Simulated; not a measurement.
# Ba2Gd2Na2Se6, r2SCAN: a self-consistent calculation at fixed positions

Program: an electronic-structure code (development build), plane waves with its own PAW datasets. The cell is a known structure type with other elements put in, at an estimated volume. It was generated, and needn't be a real material.

## Input

Lengths are in Å, energies in eV and positions fractional. Keys for the starting density, mixing and convergence are left out.

```yaml
crystal:
  lattice:
    - [4.309925, 0.0, 0.0]
    - [2.154963, -7.155996, 0.0]
    - [0.0, 0.0, -10.990572]
  atoms:
    - { symbol: Ba, position: [0.74636, 0.50728, 0.75] }
    - { symbol: Ba, position: [0.25364, 0.49272, 0.25] }
    - { symbol: Gd, position: [0.0, 0.0, 0.0] }
    - { symbol: Gd, position: [0.0, 0.0, 0.5] }
    - { symbol: Na, position: [0.46756, 0.06488, 0.75] }
    - { symbol: Na, position: [0.53244, 0.93512, 0.25] }
    - { symbol: Se, position: [0.36362, 0.27276, 0.93771] }
    - { symbol: Se, position: [0.63638, 0.72724, 0.43771] }
    - { symbol: Se, position: [0.63638, 0.72724, 0.06229] }
    - { symbol: Se, position: [0.36362, 0.27276, 0.56229] }
    - { symbol: Se, position: [0.06933, 0.86134, 0.75] }
    - { symbol: Se, position: [0.93067, 0.13866, 0.25] }
kpoints:
  mp_grid: { grid: [4, 3, 2], shift: [0.5, 0.5, 0.5] }
magnetization:
  spin_polarized: false
scf:
  occupations: { method: fermi_dirac }
  lower_state_search: standard
hamiltonian:
  pseudopotentials: { kind: paw }
  xc: r2scan
basis:
  ecutwfc: 500
```

## Result

- Free energy: -66473.5727 eV per cell, -5539.4644 eV per atom (its zero depends on the PAW datasets)
- Energy extrapolated to zero smearing: -66473.3822 eV per cell
- Valence electrons: 170
- k-points at the start of the run: 6
- Spin: not polarised

Electrons near each atom are the smooth valence density's integral over a sphere (radii in Å: Ba 1.40, Gd 1.40, Na 1.40, Se 1.40). The spheres may overlap, only waves up to 11 Å⁻¹ are summed, and the values aren't ionic charges.

| Atom | Electrons |
|---|---|
| Ba 1 | 7.29 |
| Ba 2 | 7.29 |
| Gd 3 | 15.68 |
| Gd 4 | 15.68 |
| Na 5 | 8.69 |
| Na 6 | 8.69 |
| Se 7 | 15.09 |
| Se 8 | 15.09 |
| Se 9 | 15.09 |
| Se 10 | 15.09 |
| Se 11 | 15.19 |
| Se 12 | 15.19 |

Long-wave Fourier components of the smooth valence density, as its integral over the cell times exp(-iG·r), in electrons:

| h k l | d, Å | Re | Im |
|---|---|---|---|
| 0 1 0 | 7.156 | 42.0 | 0.00 |
| 0 1 1 | 5.997 | 5.48 | 0.00 |
| 0 1 -1 | 5.997 | -5.48 | 0.00 |
| 0 0 2 | 5.495 | 11.8 | 0.00 |
| 0 1 2 | 4.358 | 1.54 | 0.00 |
| 0 1 -2 | 4.358 | 1.54 | 0.00 |
| 1 1 0 | 4.127 | 0.60 | 0.00 |
| 1 0 0 | 4.127 | 0.61 | 0.00 |
| 1 0 1 | 3.864 | 18.3 | 0.00 |
| 1 0 -1 | 3.864 | -18.3 | 0.00 |
| 1 1 1 | 3.864 | -18.3 | 0.00 |
| 1 1 -1 | 3.864 | 18.3 | 0.00 |
| 0 2 0 | 3.578 | -8.32 | 0.00 |
| 0 2 1 | 3.402 | -17.5 | 0.00 |

This state isn't known to be the ground state.
